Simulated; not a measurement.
# Mn3Rh3As3, PBE: a self-consistent calculation at fixed positions

Program: an electronic-structure code (development build), plane waves with its own PAW datasets. The cell is strained, with displaced atoms. It was generated, and needn't be a real material.

## Input

Lengths are in Å, energies in eV and positions fractional. Keys for the starting density, mixing and convergence are left out.

```yaml
crystal:
  lattice:
    - [6.461038, -0.007322, -0.024778]
    - [-3.236861, 5.681626, 0.000673]
    - [-0.014197, -0.007751, 3.719208]
  atoms:
    - { symbol: Mn, position: [0.583602, 0.028881, 0.494188] }
    - { symbol: Mn, position: [0.444332, 0.436102, 0.502918] }
    - { symbol: Mn, position: [0.016859, 0.614882, 0.515319] }
    - { symbol: Rh, position: [0.21877, 0.014044, 0.002683] }
    - { symbol: Rh, position: [0.757824, 0.749353, 0.002463] }
    - { symbol: Rh, position: [0.988953, 0.250827, 0.054559] }
    - { symbol: As, position: [0.001002, 0.986026, 0.507997] }
    - { symbol: As, position: [0.33439, 0.68669, 0.992688] }
    - { symbol: As, position: [0.665816, 0.349509, 0.995822] }
kpoints:
  mp_grid: { grid: [3, 3, 5], shift: [0.0, 0.5, 0.0] }
magnetization:
  spin_polarized: false
scf:
  occupations: { method: fermi_dirac }
  lower_state_search: "off"
hamiltonian:
  pseudopotentials: { kind: paw }
  xc: pbe
basis:
  ecutwfc: 420
```

## Result

- Free energy: -45471.8510 eV per cell, -5052.4279 eV per atom (its zero depends on the PAW datasets)
- Energy extrapolated to zero smearing: -45471.5427 eV per cell
- Valence electrons: 141
- k-points at the start of the run: 23
- Spin: not polarised

Electrons near each atom are the smooth valence density's integral over a sphere (radii in Å: Mn 1.40, Rh 1.40, As 1.40). The spheres may overlap, only waves up to 11 Å⁻¹ are summed, and the values aren't ionic charges.

| Atom | Electrons |
|---|---|
| Mn 1 | 14.20 |
| Mn 2 | 14.26 |
| Mn 3 | 14.36 |
| Rh 4 | 16.66 |
| Rh 5 | 16.58 |
| Rh 6 | 16.36 |
| As 7 | 14.88 |
| As 8 | 14.20 |
| As 9 | 14.42 |

Long-wave Fourier components of the smooth valence density, as the integral over the cell of the density times exp(-iG·r), in electrons:

| h k l | d, Å | Re | Im |
|---|---|---|---|
| 0 1 0 | 5.678 | 5.70 | 2.49 |
| 1 -1 0 | 5.621 | 7.54 | -6.86 |
| 1 0 0 | 5.610 | 7.40 | 1.93 |
| 0 0 1 | 3.719 | 13.0 | -2.31 |
| 1 -2 0 | 3.269 | 4.89 | -3.01 |
| 1 1 0 | 3.263 | 14.3 | -1.24 |
| 2 -1 0 | 3.230 | 7.84 | 1.83 |
| 0 1 -1 | 3.117 | 2.50 | 0.30 |
| 1 0 -1 | 3.112 | 0.30 | 2.87 |
| 1 -1 -1 | 3.108 | -3.30 | 2.16 |
| 0 1 1 | 3.105 | -6.52 | -2.35 |
| 1 -1 1 | 3.095 | 5.04 | 1.98 |
| 1 0 1 | 3.087 | 1.89 | -2.00 |
| 0 2 0 | 2.839 | 6.85 | -4.13 |

This state isn't known to be the ground state. Spin polarisation was switched off, and a magnetic state may lie much lower.
